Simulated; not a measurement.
# Hg2Lu2, a composed functional: a self-consistent calculation at fixed positions

Program: an electronic-structure code (development build), plane waves with its own PAW datasets. The cell is a known structure type with other elements put in, at an estimated volume. It was generated, and needn't be a real material.

## Input

Lengths are in Å, energies in eV and positions fractional. Keys for the starting density, mixing and convergence are left out.

```yaml
crystal:
  lattice:
    - [4.955939, 0.0, 0.0]
    - [0.0, 4.955939, 0.0]
    - [0.0, 0.0, 4.330233]
  atoms:
    - { symbol: Hg, position: [0.0, 0.0, 0.0] }
    - { symbol: Hg, position: [0.5, 0.5, 0.0] }
    - { symbol: Lu, position: [0.0, 0.5, 0.5] }
    - { symbol: Lu, position: [0.5, 0.0, 0.5] }
kpoints:
  mp_grid: { grid: [4, 4, 4], shift: [0.0, 0.0, 0.0] }
magnetization:
  spin_polarized: false
scf:
  occupations: { method: fermi_dirac }
  lower_state_search: "off"
hamiltonian:
  pseudopotentials: { kind: paw }
  xc: { exchange: r2scan, correlation: pbe }
basis:
  ecutwfc: 500
```

## Result

- Free energy: -57136.3116 eV per cell, -14284.0779 eV per atom (its zero depends on the PAW datasets)
- Energy extrapolated to zero smearing: -57136.2774 eV per cell
- Valence electrons: 90
- k-points at the start of the run: 18
- Spin: not polarised

Electrons near each atom are the smooth valence density's integral over a sphere (radii in Å: Hg 1.40, Lu 1.40). The spheres may overlap, only waves up to 11 Å⁻¹ are summed, and the values aren't ionic charges.

| Atom | Electrons |
|---|---|
| Hg 1 | 18.63 |
| Hg 2 | 18.63 |
| Lu 3 | 22.68 |
| Lu 4 | 22.68 |

Long-wave Fourier components of the smooth valence density, as the integral over the cell of the density times exp(-iG·r), in electrons:

| h k l | d, Å | Re | Im |
|---|---|---|---|
| 0 0 1 | 4.330 | -8.99 | 0.00 |
| 1 1 0 | 3.504 | -8.84 | 0.00 |
| 1 -1 0 | 3.504 | -8.84 | 0.00 |
| 1 1 1 | 2.724 | 55.1 | 0.00 |
| 1 1 -1 | 2.724 | 55.1 | 0.00 |
| 1 -1 1 | 2.724 | 55.1 | 0.00 |
| 1 -1 -1 | 2.724 | 55.1 | 0.00 |
| 0 2 0 | 2.478 | 50.9 | 0.00 |
| 2 0 0 | 2.478 | 50.9 | 0.00 |
| 0 0 2 | 2.165 | 44.5 | 0.00 |
| 0 2 1 | 2.151 | -9.99 | 0.00 |
| 0 2 -1 | 2.151 | -9.99 | 0.00 |
| 2 0 1 | 2.151 | -9.99 | 0.00 |
| 2 0 -1 | 2.151 | -9.99 | 0.00 |

This state isn't known to be the ground state.
